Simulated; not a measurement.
# K2Zn2Sb2, PBE with spin-orbit coupling: a self-consistent calculation at fixed positions

Program: an electronic-structure code (development build), plane waves with its own PAW datasets. The cell is a known structure type with other elements put in, at an estimated volume, with no exact symmetry. It was generated, and needn't be a real material.

## Input

Lengths are in Å, energies in eV and positions fractional. Keys for the starting density, mixing and convergence are left out.

```yaml
crystal:
  lattice:
    - [4.52271407, 0.0141883, 0.03766953]
    - [-2.2490696, 3.74276421, -0.13495133]
    - [0.09113784, -0.32439163, 10.55654398]
  atoms:
    - { symbol: K, position: [0.964656, 0.024525, 0.008931] }
    - { symbol: K, position: [0.999807, 0.072811, 0.496954] }
    - { symbol: Zn, position: [0.31283, 0.628688, 0.760732] }
    - { symbol: Zn, position: [0.71988, 0.391324, 0.227823] }
    - { symbol: Sb, position: [0.269692, 0.694117, 0.24976] }
    - { symbol: Sb, position: [0.7182, 0.35829, 0.746615] }
kpoints:
  mp_grid: { grid: [5, 5, 2], shift: [0.0, 0.5, 0.5] }
magnetization:
  noncollinear: true
  spin_orbit: true
scf:
  occupations: { method: gaussian, width: 0.0126 }
hamiltonian:
  pseudopotentials: { kind: paw_fr }
  xc: pbe
basis:
  ecutwfc: 420
```

## Result

- Free energy: -22688.2827 eV per cell, -3781.3805 eV per atom (its zero depends on the PAW datasets)
- Energy extrapolated to zero smearing: -22688.2827 eV per cell
- Valence electrons: 72
- k-points at the start of the run: 25
- Spin: spinor wavefunctions, with every site's spin moment under 0.01 μB

Electrons near each atom are the smooth valence density's integral over a sphere (radii in Å: K 1.40, Zn 1.40, Sb 1.40). The spheres may overlap, only waves up to 11 Å⁻¹ are summed, and the values aren't ionic charges.

| Atom | Electrons |
|---|---|
| K 1 | 7.86 |
| K 2 | 7.84 |
| Zn 3 | 11.40 |
| Zn 4 | 11.56 |
| Sb 5 | 13.42 |
| Sb 6 | 13.31 |

Long-wave Fourier components of the smooth valence density, as the integral over the cell of the density times exp(-iG·r), in electrons:

| h k l | d, Å | Re | Im |
|---|---|---|---|
| 0 0 1 | 10.540 | 2.10 | -0.53 |
| 0 0 2 | 5.270 | -31.2 | -2.57 |
| 1 0 0 | 3.884 | 3.22 | 1.77 |
| 1 -1 0 | 3.859 | -13.6 | 1.90 |
| 0 1 0 | 3.744 | -12.7 | -0.98 |
| 1 -1 1 | 3.679 | -4.16 | 2.00 |
| 1 0 -1 | 3.664 | 2.32 | 4.82 |
| 1 0 1 | 3.624 | -3.41 | -1.31 |
| 0 1 -1 | 3.599 | -5.89 | 4.10 |
| 1 -1 -1 | 3.570 | 3.16 | -3.59 |
| 0 0 3 | 3.513 | -5.02 | -1.86 |
| 0 1 1 | 3.462 | 4.08 | -1.05 |
| 1 -1 2 | 3.185 | 28.0 | 7.24 |
| 1 0 -2 | 3.152 | 14.3 | 1.34 |

This state isn't known to be the ground state.
